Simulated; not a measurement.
# Mg3Au3Gd3, r2SCAN: a self-consistent calculation at fixed positions

Program: an electronic-structure code (development build), plane waves with its own PAW datasets. The cell matches entry 1510159 of the Crystallography Open Database, at 1.046 times its volume per atom.

## Input

Lengths are in Å, energies in eV and positions fractional. Keys for the starting density, mixing and convergence are left out.

```yaml
crystal:
  lattice:
    - [7.67632192, 0.0, 0.0]
    - [-3.83816096, 6.64788966, 0.0]
    - [0.0, 0.0, 4.18893933]
  atoms:
    - { symbol: Mg, position: [0.754, 0.0, 0.5] }
    - { symbol: Mg, position: [0.246, 0.246, 0.5] }
    - { symbol: Mg, position: [0.0, 0.754, 0.5] }
    - { symbol: Au, position: [0.0, 0.0, 0.0] }
    - { symbol: Au, position: [0.3333, 0.6667, 0.5] }
    - { symbol: Au, position: [0.6667, 0.3333, 0.5] }
    - { symbol: Gd, position: [0.4125, 0.0, 0.0], spin: 7.0 }
    - { symbol: Gd, position: [0.5875, 0.5875, 0.0], spin: -7.0 }
    - { symbol: Gd, position: [0.0, 0.4125, 0.0], spin: 7.0 }
kpoints:
  mp_grid: { grid: [3, 3, 4], shift: [0.0, 0.0, 0.0] }
magnetization:
  spin_polarized: true
scf:
  occupations: { method: gaussian, width: 0.0217 }
hamiltonian:
  pseudopotentials: { kind: paw }
  xc: r2scan
basis:
  ecutwfc: 500
```

## Result

- Free energy: -73314.7004 eV per cell, -8146.0778 eV per atom (its zero depends on the PAW datasets)
- Energy extrapolated to zero smearing: -73314.6999 eV per cell
- Valence electrons: 141
- k-points at the start of the run: 12
- Spin: collinear
- Total spin moment of the cell: about 7.0 μB

Electrons near each atom are the smooth valence density's integral over a sphere (radii in Å: Mg 1.40, Au 1.40, Gd 1.40). The spheres may overlap, only waves up to 11 Å⁻¹ are summed, and the values aren't ionic charges. The spin moments are the program's own, from other spheres that don't overlap.

| Atom | Electrons | Spin moment, μB |
|---|---|---|
| Mg 1 | 8.98 | -0.01 |
| Mg 2 | 8.98 | 0.01 |
| Mg 3 | 8.98 | -0.01 |
| Au 4 | 17.94 | -0.01 |
| Au 5 | 17.93 | -0.01 |
| Au 6 | 17.93 | -0.01 |
| Gd 7 | 15.59 | 7.12 |
| Gd 8 | 15.60 | -7.19 |
| Gd 9 | 15.59 | 7.12 |

Long-wave Fourier components of the smooth valence density, as its integral over the cell times exp(-iG·r), in electrons:

| h k l | d, Å | Re | Im |
|---|---|---|---|
| 1 -1 0 | 6.648 | -1.48 | 0.00 |
| 0 1 0 | 6.648 | -1.46 | 0.00 |
| 1 0 0 | 6.648 | -1.46 | 0.00 |
| 0 0 1 | 4.189 | 0.11 | 0.00 |
| 1 -2 0 | 3.838 | 19.2 | -8.62 |
| 2 -1 0 | 3.838 | 19.2 | 8.62 |
| 1 1 0 | 3.838 | 19.2 | -8.63 |
| 1 -1 1 | 3.544 | 10.5 | 0.00 |
| 1 -1 -1 | 3.544 | 10.5 | 0.00 |
| 0 1 1 | 3.544 | 10.5 | 0.00 |
| 0 1 -1 | 3.544 | 10.5 | 0.00 |
| 1 0 1 | 3.544 | 10.5 | 0.00 |
| 1 0 -1 | 3.544 | 10.5 | 0.00 |
| 2 -2 0 | 3.324 | 14.0 | 0.00 |

This state isn't known to be the ground state.
